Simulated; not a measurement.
# V2P2Na2O10, r2SCAN: a self-consistent calculation at fixed positions

Program: an electronic-structure code (development build), plane waves with its own PAW datasets. The cell is strained, with displaced atoms. It was generated, and needn't be a real material.

## Input

Lengths are in Å, energies in eV and positions fractional. Keys for the starting density, mixing and convergence are left out.

```yaml
crystal:
  lattice:
    - [6.575007, -0.037234, -0.060256]
    - [-0.048267, 8.695001, 0.018297]
    - [-3.117474, 0.031245, 6.465137]
  atoms:
    - { symbol: V, position: [0.754919, 0.261276, 0.018301] }
    - { symbol: V, position: [0.249521, 0.762672, 0.964674] }
    - { symbol: P, position: [0.240464, 0.43319, 0.240108] }
    - { symbol: P, position: [0.753309, 0.933565, 0.755289] }
    - { symbol: Na, position: [0.255229, 0.4239, 0.710649] }
    - { symbol: Na, position: [0.761484, 0.916122, 0.285108] }
    - { symbol: O, position: [0.747656, 0.168565, 0.745564] }
    - { symbol: O, position: [0.238027, 0.68237, 0.267357] }
    - { symbol: O, position: [0.842379, 0.039999, 0.130681] }
    - { symbol: O, position: [0.158324, 0.547154, 0.874292] }
    - { symbol: O, position: [0.06868, 0.324907, 0.110289] }
    - { symbol: O, position: [0.935607, 0.835718, 0.90165] }
    - { symbol: O, position: [0.640243, 0.469164, 0.887753] }
    - { symbol: O, position: [0.358332, 0.954242, 0.124044] }
    - { symbol: O, position: [0.430014, 0.181568, 0.905082] }
    - { symbol: O, position: [0.58348, 0.67154, 0.095106] }
kpoints:
  mp_grid: { grid: [3, 2, 3], shift: [0.5, 0.5, 0.0] }
magnetization:
  spin_polarized: false
scf:
  occupations: { method: gaussian, width: 0.1154 }
  lower_state_search: "off"
hamiltonian:
  pseudopotentials: { kind: paw }
  xc: r2scan
basis:
  ecutwfc: 500
```

## Result

- Free energy: -15997.6440 eV per cell, -999.8528 eV per atom (its zero depends on the PAW datasets)
- Energy extrapolated to zero smearing: -15997.5966 eV per cell
- Valence electrons: 114
- k-points at the start of the run: 9
- Spin: not polarised

Electrons near each atom are the smooth valence density's integral over a sphere (radii in Å: V 1.40, P 1.39, Na 1.40, O 0.95). The spheres may overlap, only waves up to 11 Å⁻¹ are summed, and the values aren't ionic charges.

| Atom | Electrons |
|---|---|
| V 1 | 12.21 |
| V 2 | 12.10 |
| P 3 | 5.68 |
| P 4 | 5.63 |
| Na 5 | 8.59 |
| Na 6 | 8.87 |
| O 7 | 5.45 |
| O 8 | 5.36 |
| O 9 | 5.52 |
| O 10 | 5.53 |
| O 11 | 5.95 |
| O 12 | 5.89 |
| O 13 | 5.38 |
| O 14 | 5.40 |
| O 15 | 5.36 |
| O 16 | 5.31 |

Long-wave Fourier components of the smooth valence density, as its integral over the cell times exp(-iG·r), in electrons:

| h k l | d, Å | Re | Im |
|---|---|---|---|
| 0 1 0 | 8.694 | 0.33 | 1.01 |
| 0 0 1 | 6.436 | 53.2 | 0.33 |
| 1 0 0 | 5.896 | 0.24 | 0.24 |
| 1 0 -1 | 5.814 | -2.52 | 2.94 |
| 0 1 1 | 5.183 | 10.8 | -11.7 |
| 0 1 -1 | 5.163 | -10.6 | 11.3 |
| 1 -1 0 | 4.899 | -15.5 | 22.3 |
| 1 1 0 | 4.861 | 17.5 | 23.4 |
| 1 -1 -1 | 4.860 | -28.4 | -4.07 |
| 1 1 -1 | 4.807 | 30.8 | -7.05 |
| 0 2 0 | 4.347 | -7.49 | 10.4 |
| 1 0 1 | 3.622 | 3.04 | -0.53 |
| 0 2 1 | 3.609 | -14.0 | 0.66 |
| 0 2 -1 | 3.596 | -17.0 | 0.09 |

This state isn't known to be the ground state.
